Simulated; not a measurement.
# Mg2S6P2, HSE06: a self-consistent calculation at fixed positions

Program: an electronic-structure code (development build), plane waves with its own PAW datasets. The cell is a known structure type with other elements put in, at an estimated volume. It was generated, and needn't be a real material.

## Input

Lengths are in Å, energies in eV and positions fractional. Keys for the starting density, mixing and convergence are left out.

```yaml
crystal:
  lattice:
    - [6.061722, 0.0, 0.0]
    - [-3.030861, 5.249608, 0.0]
    - [0.0, -3.499736, 6.371557]
  atoms:
    - { symbol: Mg, position: [0.16788, 0.33576, 0.50364] }
    - { symbol: Mg, position: [0.83212, 0.66424, 0.49636] }
    - { symbol: S, position: [0.41104, 0.15724, 0.24522] }
    - { symbol: S, position: [0.08798, 0.49902, 0.24522] }
    - { symbol: S, position: [0.7462, 0.83418, 0.24522] }
    - { symbol: S, position: [0.58896, 0.84276, 0.75478] }
    - { symbol: S, position: [0.91202, 0.50098, 0.75478] }
    - { symbol: S, position: [0.2538, 0.16582, 0.75478] }
    - { symbol: P, position: [0.44516, 0.89032, 0.33548] }
    - { symbol: P, position: [0.55484, 0.10968, 0.66452] }
kpoints:
  mp_grid: { grid: [2, 2, 2], shift: [0, 0, 0] }
magnetization:
  spin_polarized: false
scf:
  occupations: { method: fermi_dirac }
hamiltonian:
  pseudopotentials: { kind: paw }
  xc: hse06
basis:
  ecutwfc: 420
```

## Result

The hybrid ran on the mesh above. Its free energy and density were then corrected to a 4×4×3 mesh, by adding the change that a PBE run showed between the two meshes.

- Free energy: -10783.8513 eV per cell, -1078.3851 eV per atom (its zero depends on the PAW datasets)
- Valence electrons: 66
- k-points at the start of the run: 4
- Spin: not polarised

Electrons near each atom are the smooth valence density's integral over a sphere (radii in Å: Mg 1.40, S 1.32, P 1.39). The spheres may overlap, only waves up to 11 Å⁻¹ are summed, and the values aren't ionic charges.

| Atom | Electrons |
|---|---|
| Mg 1 | 9.00 |
| Mg 2 | 9.00 |
| S 3 | 5.44 |
| S 4 | 5.44 |
| S 5 | 5.44 |
| S 6 | 5.44 |
| S 7 | 5.44 |
| S 8 | 5.44 |
| P 9 | 5.44 |
| P 10 | 5.44 |

Long-wave Fourier components of the smooth valence density, as the integral over the cell of the density times exp(-iG·r), in electrons:

| h k l | d, Å | Re | Im |
|---|---|---|---|
| 0 0 1 | 6.372 | -20.9 | 0.00 |
| 0 1 -1 | 5.062 | 1.95 | 0.00 |
| 1 0 0 | 5.062 | 1.95 | 0.00 |
| 1 -1 0 | 5.062 | 1.95 | 0.00 |
| 0 1 0 | 4.601 | -3.27 | 0.00 |
| 1 0 -1 | 4.601 | -3.27 | 0.00 |
| 1 -1 1 | 4.601 | -3.27 | 0.00 |
| 0 1 -2 | 3.534 | -6.59 | 0.00 |
| 1 0 1 | 3.534 | -6.59 | 0.00 |
| 1 -1 -1 | 3.534 | -6.59 | 0.00 |
| 0 0 2 | 3.186 | -4.24 | 0.00 |
| 0 1 1 | 3.090 | 8.20 | 0.00 |
| 1 0 -2 | 3.090 | 8.20 | 0.00 |
| 1 -1 2 | 3.090 | 8.20 | 0.00 |

This state isn't known to be the ground state.
